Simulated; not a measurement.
# Be2B, PBE: a self-consistent calculation at fixed positions

Program: an electronic-structure code (development build), plane waves with its own PAW datasets. The cell matches entry 9009052 of the Crystallography Open Database, at 1.006 times its volume per atom.

## Input

Lengths are in Å, energies in eV and positions fractional. Keys for the starting density, mixing and convergence are left out.

```yaml
crystal:
  lattice:
    - [0.0, 2.33967, 2.33967]
    - [2.33967, 0.0, 2.33967]
    - [2.33967, 2.33967, 0.0]
  atoms:
    - { symbol: Be, position: [0.25, 0.25, 0.25] }
    - { symbol: Be, position: [0.75, 0.75, 0.75] }
    - { symbol: B, position: [0.0, 0.0, 0.0] }
kpoints:
  mp_grid: { grid: [7, 7, 7], shift: [0.0, 0.0, 0.0] }
magnetization:
  spin_polarized: false
scf:
  occupations: { method: fermi_dirac }
  lower_state_search: "off"
hamiltonian:
  pseudopotentials: { kind: paw }
  xc: pbe
basis:
  ecutwfc: 420
```

## Result

- Free energy: -341.2689 eV per cell, -113.7563 eV per atom (its zero depends on the PAW datasets)
- Energy extrapolated to zero smearing: -341.2493 eV per cell
- Valence electrons: 7
- k-points at the start of the run: 20
- Spin: not polarised

Electrons near each atom are the smooth valence density's integral over a sphere (radii in Å: Be 1.31, B 1.15). The spheres may overlap, only waves up to 11 Å⁻¹ are summed, and the values aren't ionic charges.

| Atom | Electrons |
|---|---|
| Be 1 | 2.39 |
| Be 2 | 2.39 |
| B 3 | 2.99 |

Long-wave Fourier components of the smooth valence density, as its integral over the cell times exp(-iG·r), in electrons:

| h k l | d, Å | Re | Im |
|---|---|---|---|
| 0 0 1 | 2.702 | 1.19 | 0.00 |
| 0 1 0 | 2.702 | 1.19 | 0.00 |
| 1 0 0 | 2.702 | 1.19 | 0.00 |
| 1 1 1 | 2.702 | 1.19 | 0.00 |
| 0 1 1 | 2.340 | 0.39 | 0.00 |
| 1 0 1 | 2.340 | 0.39 | 0.00 |
| 1 1 0 | 2.340 | 0.39 | 0.00 |
| 1 2 1 | 1.654 | 0.05 | 0.00 |
| 2 1 1 | 1.654 | 0.05 | 0.00 |
| 0 1 -1 | 1.654 | 0.05 | 0.00 |
| 1 0 -1 | 1.654 | 0.05 | 0.00 |
| 1 1 2 | 1.654 | 0.05 | 0.00 |
| 1 -1 0 | 1.654 | 0.05 | 0.00 |
| 0 1 2 | 1.411 | -0.04 | 0.00 |

This state isn't known to be the ground state.
